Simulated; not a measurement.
# NiYb, PBE: a self-consistent calculation at fixed positions

Program: an electronic-structure code (development build), plane waves with its own PAW datasets. The cell is a known structure type with other elements put in, at an estimated volume. It was generated, and needn't be a real material.

## Input

Lengths are in Å, energies in eV and positions fractional. Keys for the starting density, mixing and convergence are left out.

```yaml
crystal:
  lattice:
    - [3.366536, 0.0, 0.0]
    - [0.0, 3.366536, 0.0]
    - [0.0, 0.0, 3.366536]
  atoms:
    - { symbol: Ni, position: [0.0, 0.0, 0.0] }
    - { symbol: Yb, position: [0.5, 0.5, 0.5] }
kpoints:
  mp_grid: { grid: [5, 5, 5], shift: [0.5, 0.5, 0.5] }
magnetization:
  spin_polarized: false
scf:
  occupations: { method: fermi_dirac }
  lower_state_search: "off"
hamiltonian:
  pseudopotentials: { kind: paw }
  xc: pbe
basis:
  ecutwfc: 420
```

## Result

- Free energy: -19635.1117 eV per cell, -9817.5558 eV per atom (its zero depends on the PAW datasets)
- Energy extrapolated to zero smearing: -19635.0168 eV per cell
- Valence electrons: 42
- k-points at the start of the run: 10
- Spin: not polarised

Electrons near each atom are the smooth valence density's integral over a sphere (radii in Å: Ni 1.38, Yb 1.40). The spheres may overlap, only waves up to 11 Å⁻¹ are summed, and the values aren't ionic charges.

| Atom | Electrons |
|---|---|
| Ni 1 | 17.47 |
| Yb 2 | 22.14 |

Long-wave Fourier components of the smooth valence density, as the integral over the cell of the density times exp(-iG·r), in electrons:

| h k l | d, Å | Re | Im |
|---|---|---|---|
| 0 0 1 | 3.366 | -3.11 | 0.00 |
| 0 1 0 | 3.366 | -3.11 | 0.00 |
| 1 0 0 | 3.366 | -3.11 | 0.00 |
| 0 1 1 | 2.381 | 25.9 | 0.00 |
| 0 1 -1 | 2.381 | 25.9 | 0.00 |
| 1 0 1 | 2.381 | 25.9 | 0.00 |
| 1 0 -1 | 2.381 | 25.9 | 0.00 |
| 1 1 0 | 2.381 | 25.9 | 0.00 |
| 1 -1 0 | 2.381 | 25.9 | 0.00 |
| 1 1 1 | 1.944 | -1.36 | 0.00 |
| 1 1 -1 | 1.944 | -1.36 | 0.00 |
| 1 -1 1 | 1.944 | -1.36 | 0.00 |
| 1 -1 -1 | 1.944 | -1.36 | 0.00 |
| 0 0 2 | 1.683 | 18.5 | 0.00 |

This state isn't known to be the ground state. Spin polarisation was switched off, and a magnetic state may lie much lower.
